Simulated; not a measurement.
# Na3F3O3Mo, r2SCAN: a self-consistent calculation at fixed positions

Program: an electronic-structure code (development build), plane waves with its own PAW datasets. The cell is strained, with displaced atoms. It was generated, and needn't be a real material.

## Input

Lengths are in Å, energies in eV and positions fractional. Keys for the starting density, mixing and convergence are left out.

```yaml
crystal:
  lattice:
    - [0.000713, -3.21305, 4.623239]
    - [2.712446, -1.718249, -4.6227]
    - [5.835624, 0.001691, 0.002076]
  atoms:
    - { symbol: Na, position: [0.23318, 0.468322, 0.302061] }
    - { symbol: F, position: [0.837205, 0.941984, 0.686113] }
    - { symbol: F, position: [0.356875, 0.200298, 0.679821] }
    - { symbol: F, position: [0.126154, 0.463157, 0.700903] }
    - { symbol: O, position: [0.284856, 0.157831, 0.158791] }
    - { symbol: O, position: [0.695415, 0.952823, 0.142579] }
    - { symbol: O, position: [0.929512, 0.630848, 0.119019] }
    - { symbol: Mo, position: [0.005812, 0.007184, 0.975793] }
    - { symbol: Na, position: [0.719845, 0.458296, 0.802251] }
    - { symbol: Na, position: [0.496456, 0.003736, 0.479001] }
kpoints:
  mp_grid: { grid: [4, 5, 4], shift: [0.0, 0.5, 0.0] }
magnetization:
  spin_polarized: false
scf:
  occupations: { method: fermi_dirac }
  lower_state_search: "off"
hamiltonian:
  pseudopotentials: { kind: paw }
  xc: r2scan
basis:
  ecutwfc: 500
```

## Result

- Free energy: -13577.2510 eV per cell, -1357.7251 eV per atom (its zero depends on the PAW datasets)
- Energy extrapolated to zero smearing: -13577.2510 eV per cell
- Valence electrons: 80
- k-points at the start of the run: 42
- Spin: not polarised

Electrons near each atom are the smooth valence density's integral over a sphere (radii in Å: Na 1.40, F 0.96, O 0.95, Mo 1.40). The spheres may overlap, only waves up to 11 Å⁻¹ are summed, and the values aren't ionic charges.

| Atom | Electrons |
|---|---|
| Na 1 | 8.37 |
| F 2 | 6.78 |
| F 3 | 6.79 |
| F 4 | 6.80 |
| O 5 | 5.64 |
| O 6 | 5.72 |
| O 7 | 5.87 |
| Mo 8 | 14.07 |
| Na 9 | 8.43 |
| Na 10 | 8.37 |

Long-wave Fourier components of the smooth valence density, as its integral over the cell times exp(-iG·r), in electrons:

| h k l | d, Å | Re | Im |
|---|---|---|---|
| 0 0 1 | 4.849 | 5.90 | 5.78 |
| 1 -1 0 | 4.623 | 10.0 | 0.11 |
| 1 0 0 | 4.623 | 7.58 | -2.68 |
| 0 1 1 | 4.620 | 8.78 | 0.97 |
| 0 1 0 | 4.050 | 8.48 | -8.18 |
| 1 0 1 | 4.050 | 7.67 | 10.9 |
| 1 -1 -1 | 4.049 | 6.97 | -11.6 |
| 1 -1 1 | 2.916 | 18.7 | -3.45 |
| 1 0 -1 | 2.915 | 21.9 | 4.46 |
| 0 1 2 | 2.914 | 20.8 | -2.90 |
| 2 -1 0 | 2.815 | 14.6 | 3.84 |
| 1 -2 -1 | 2.814 | 14.5 | -2.77 |
| 1 1 1 | 2.814 | 15.9 | 1.02 |
| 0 1 -1 | 2.499 | -3.68 | 4.20 |

This state isn't known to be the ground state.
